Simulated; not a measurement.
# Se2Sn2Hf2, r2SCAN with spin-orbit coupling: a self-consistent calculation at fixed positions

Program: an electronic-structure code (development build), plane waves with its own PAW datasets. The cell is a known structure type with other elements put in, then strained and with its atoms displaced. It was generated, and needn't be a real material.

## Input

Lengths are in Å, energies in eV and positions fractional. Keys for the starting density, mixing and convergence are left out.

```yaml
crystal:
  lattice:
    - [3.851194, -0.007485, 0.027403]
    - [-0.007485, 3.841512, -0.006852]
    - [0.060895, -0.015227, 8.518604]
  atoms:
    - { symbol: Se, position: [0.011786, 0.481776, 0.625158] }
    - { symbol: Se, position: [0.519155, 0.004595, 0.389502] }
    - { symbol: Sn, position: [0.04995, 0.005294, 0.003379] }
    - { symbol: Sn, position: [0.503529, 0.513109, 0.002329] }
    - { symbol: Hf, position: [0.003982, 0.512677, 0.263465] }
    - { symbol: Hf, position: [0.509459, 0.027012, 0.726414] }
kpoints:
  mp_grid: { grid: [5, 5, 2], shift: [0.5, 0.5, 0.0] }
magnetization:
  noncollinear: true
  spin_orbit: true
scf:
  occupations: { method: fermi_dirac, width: 0.0169 }
hamiltonian:
  pseudopotentials: { kind: paw_fr }
  xc: r2scan
basis:
  ecutwfc: 500
```

## Result

- Free energy: -54425.6152 eV per cell, -9070.9359 eV per atom (its zero depends on the PAW datasets)
- Energy extrapolated to zero smearing: -54425.6150 eV per cell
- Valence electrons: 112
- k-points at the start of the run: 26
- Spin: spinor wavefunctions, with every site's spin moment under 0.01 μB

Electrons near each atom are the smooth valence density's integral over a sphere (radii in Å: Se 1.40, Sn 1.40, Hf 1.40). The spheres may overlap, only waves up to 11 Å⁻¹ are summed, and the values aren't ionic charges.

| Atom | Electrons |
|---|---|
| Se 1 | 15.17 |
| Se 2 | 15.13 |
| Sn 3 | 12.74 |
| Sn 4 | 12.73 |
| Hf 5 | 23.84 |
| Hf 6 | 23.84 |

Long-wave Fourier components of the smooth valence density, as its integral over the cell times exp(-iG·r), in electrons:

| h k l | d, Å | Re | Im |
|---|---|---|---|
| 0 0 1 | 8.518 | -2.15 | 0.38 |
| 0 0 2 | 4.259 | -17.2 | -3.53 |
| 1 0 0 | 3.851 | -0.38 | -1.55 |
| 0 1 0 | 3.841 | -0.13 | -3.11 |
| 1 0 1 | 3.528 | 1.36 | -25.1 |
| 0 1 -1 | 3.506 | -7.41 | -19.3 |
| 0 1 1 | 3.497 | 3.53 | 23.3 |
| 1 0 -1 | 3.490 | 1.54 | 18.4 |
| 1 0 2 | 2.877 | -4.62 | -16.0 |
| 0 1 -2 | 2.858 | 4.59 | -11.5 |
| 0 1 2 | 2.848 | 0.65 | 15.0 |
| 0 0 3 | 2.839 | 39.2 | -1.52 |
| 1 0 -2 | 2.836 | -1.03 | 10.8 |
| 1 -1 0 | 2.725 | -37.8 | -1.48 |

This state isn't known to be the ground state.
